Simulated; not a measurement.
# Gd2Tl6, PBE: a self-consistent calculation at fixed positions

Program: an electronic-structure code (development build), plane waves with its own PAW datasets. The cell is strained, with displaced atoms. It was generated, and needn't be a real material.

## Input

Lengths are in Å, energies in eV and positions fractional. Keys for the starting density, mixing and convergence are left out.

```yaml
crystal:
  lattice:
    - [9.670791, 0.030008, -0.031861]
    - [0.015004, 4.805585, -0.005249]
    - [-0.01593, -0.005249, 4.823447]
  atoms:
    - { symbol: Gd, position: [0.003028, 0.039622, 0.93033], spin: 7.0 }
    - { symbol: Gd, position: [0.55411, 0.981248, 0.059896], spin: -7.0 }
    - { symbol: Tl, position: [0.015733, 0.497497, 0.492409] }
    - { symbol: Tl, position: [0.502479, 0.484069, 0.555231] }
    - { symbol: Tl, position: [0.236461, 0.95265, 0.481437] }
    - { symbol: Tl, position: [0.792922, 0.917421, 0.457258] }
    - { symbol: Tl, position: [0.243121, 0.495956, 0.987497] }
    - { symbol: Tl, position: [0.752857, 0.462469, 0.993034] }
kpoints:
  mp_grid: { grid: [2, 4, 4], shift: [0.5, 0.5, 0.0] }
magnetization:
  spin_polarized: true
scf:
  occupations: { method: fermi_dirac }
hamiltonian:
  pseudopotentials: { kind: paw }
  xc: pbe
basis:
  ecutwfc: 420
```

## Result

- Free energy: -87330.2808 eV per cell, -10916.2851 eV per atom (its zero depends on the PAW datasets)
- Energy extrapolated to zero smearing: -87330.1646 eV per cell
- Valence electrons: 114
- k-points at the start of the run: 16
- Spin: collinear
- Total spin moment of the cell: about 0.0 μB

Electrons near each atom are the smooth valence density's integral over a sphere (radii in Å: Gd 1.40, Tl 1.40). The spheres may overlap, only waves up to 11 Å⁻¹ are summed, and the values aren't ionic charges. The spin moments are the program's own, from other spheres that don't overlap.

| Atom | Electrons | Spin moment, μB |
|---|---|---|
| Gd 1 | 15.74 | 6.96 |
| Gd 2 | 15.69 | -6.94 |
| Tl 3 | 11.38 | 0.00 |
| Tl 4 | 11.28 | -0.01 |
| Tl 5 | 11.30 | 0.01 |
| Tl 6 | 11.40 | 0.00 |
| Tl 7 | 11.30 | 0.01 |
| Tl 8 | 11.38 | -0.01 |

Long-wave Fourier components of the smooth valence density, as its integral over the cell times exp(-iG·r), in electrons:

| h k l | d, Å | Re | Im |
|---|---|---|---|
| 1 0 0 | 9.671 | 5.91 | 3.92 |
| 2 0 0 | 4.835 | 6.42 | -8.71 |
| 0 0 1 | 4.823 | 6.87 | 1.14 |
| 0 1 0 | 4.806 | 6.25 | 2.25 |
| 1 0 -1 | 4.328 | -6.00 | -0.68 |
| 1 1 0 | 4.314 | 2.45 | 1.54 |
| 1 0 1 | 4.305 | 0.59 | 11.2 |
| 1 -1 0 | 4.293 | 3.21 | 6.70 |
| 2 0 -1 | 3.426 | 3.59 | -14.0 |
| 2 1 0 | 3.419 | 5.70 | -9.45 |
| 0 1 -1 | 3.408 | 2.92 | -3.16 |
| 2 0 1 | 3.404 | 0.52 | -2.66 |
| 0 1 1 | 3.401 | 9.66 | -13.8 |
| 2 -1 0 | 3.398 | 7.41 | 3.07 |

This state isn't known to be the ground state.
